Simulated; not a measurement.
# Pb2CoTeO6, r2SCAN: a self-consistent calculation at fixed positions

Program: an electronic-structure code (development build), plane waves with its own PAW datasets. The cell is disordered. It was generated, and needn't be a real material.

## Input

Lengths are in Å, energies in eV and positions fractional. Keys for the starting density, mixing and convergence are left out.

```yaml
crystal:
  lattice:
    - [5.102527, -0.205077, 0.828002]
    - [-0.351548, 4.904516, -0.218991]
    - [-0.754238, -0.276375, 5.601011]
  atoms:
    - { symbol: Pb, position: [0.65664, 0.713593, 0.914148] }
    - { symbol: Pb, position: [0.708265, 0.19426, 0.639392] }
    - { symbol: Co, position: [0.197162, 0.998926, 0.479227] }
    - { symbol: Te, position: [0.722658, 0.668414, 0.387743] }
    - { symbol: O, position: [0.26748, 0.913955, 0.07382] }
    - { symbol: O, position: [0.327623, 0.615416, 0.622364] }
    - { symbol: O, position: [0.017772, 0.086803, 0.924793] }
    - { symbol: O, position: [0.362494, 0.2698, 0.944281] }
    - { symbol: O, position: [0.130212, 0.541358, 0.116566] }
    - { symbol: O, position: [0.084337, 0.422269, 0.425414] }
kpoints:
  mp_grid: { grid: [4, 4, 3], shift: [0.5, 0.5, 0.0] }
magnetization:
  spin_polarized: false
scf:
  occupations: { method: fermi_dirac }
  lower_state_search: "off"
hamiltonian:
  pseudopotentials: { kind: paw }
  xc: r2scan
basis:
  ecutwfc: 500
```

## Result

- Free energy: -39354.7419 eV per cell, -3935.4742 eV per atom (its zero depends on the PAW datasets)
- Energy extrapolated to zero smearing: -39354.6249 eV per cell
- Valence electrons: 97
- k-points at the start of the run: 24
- Spin: not polarised

Electrons near each atom are the smooth valence density's integral over a sphere (radii in Å: Pb 1.40, Co 1.39, Te 1.40, O 0.95). The spheres may overlap, only waves up to 11 Å⁻¹ are summed, and the values aren't ionic charges.

| Atom | Electrons |
|---|---|
| Pb 1 | 12.07 |
| Pb 2 | 12.13 |
| Co 3 | 16.04 |
| Te 4 | 14.13 |
| O 5 | 5.32 |
| O 6 | 5.45 |
| O 7 | 5.38 |
| O 8 | 5.37 |
| O 9 | 5.29 |
| O 10 | 5.42 |

Long-wave Fourier components of the smooth valence density, as its integral over the cell times exp(-iG·r), in electrons:

| h k l | d, Å | Re | Im |
|---|---|---|---|
| 0 0 1 | 5.638 | -12.6 | 3.53 |
| 1 0 0 | 5.137 | 0.94 | -3.51 |
| 0 1 0 | 4.872 | 4.53 | 8.49 |
| 0 1 -1 | 3.842 | -13.3 | -3.75 |
| 1 0 1 | 3.834 | -11.0 | -8.35 |
| 1 0 -1 | 3.761 | 1.86 | 7.95 |
| 1 -1 0 | 3.758 | 12.0 | -5.74 |
| 0 1 1 | 3.548 | 5.86 | 6.58 |
| 1 1 0 | 3.348 | -2.29 | -17.7 |
| 1 -1 1 | 3.243 | -1.98 | 6.41 |
| 1 -1 -1 | 3.022 | 11.4 | 9.14 |
| 1 1 -1 | 2.934 | 0.43 | -4.39 |
| 1 1 1 | 2.826 | -11.0 | 19.0 |
| 0 0 2 | 2.819 | 26.3 | 8.83 |

This state isn't known to be the ground state.
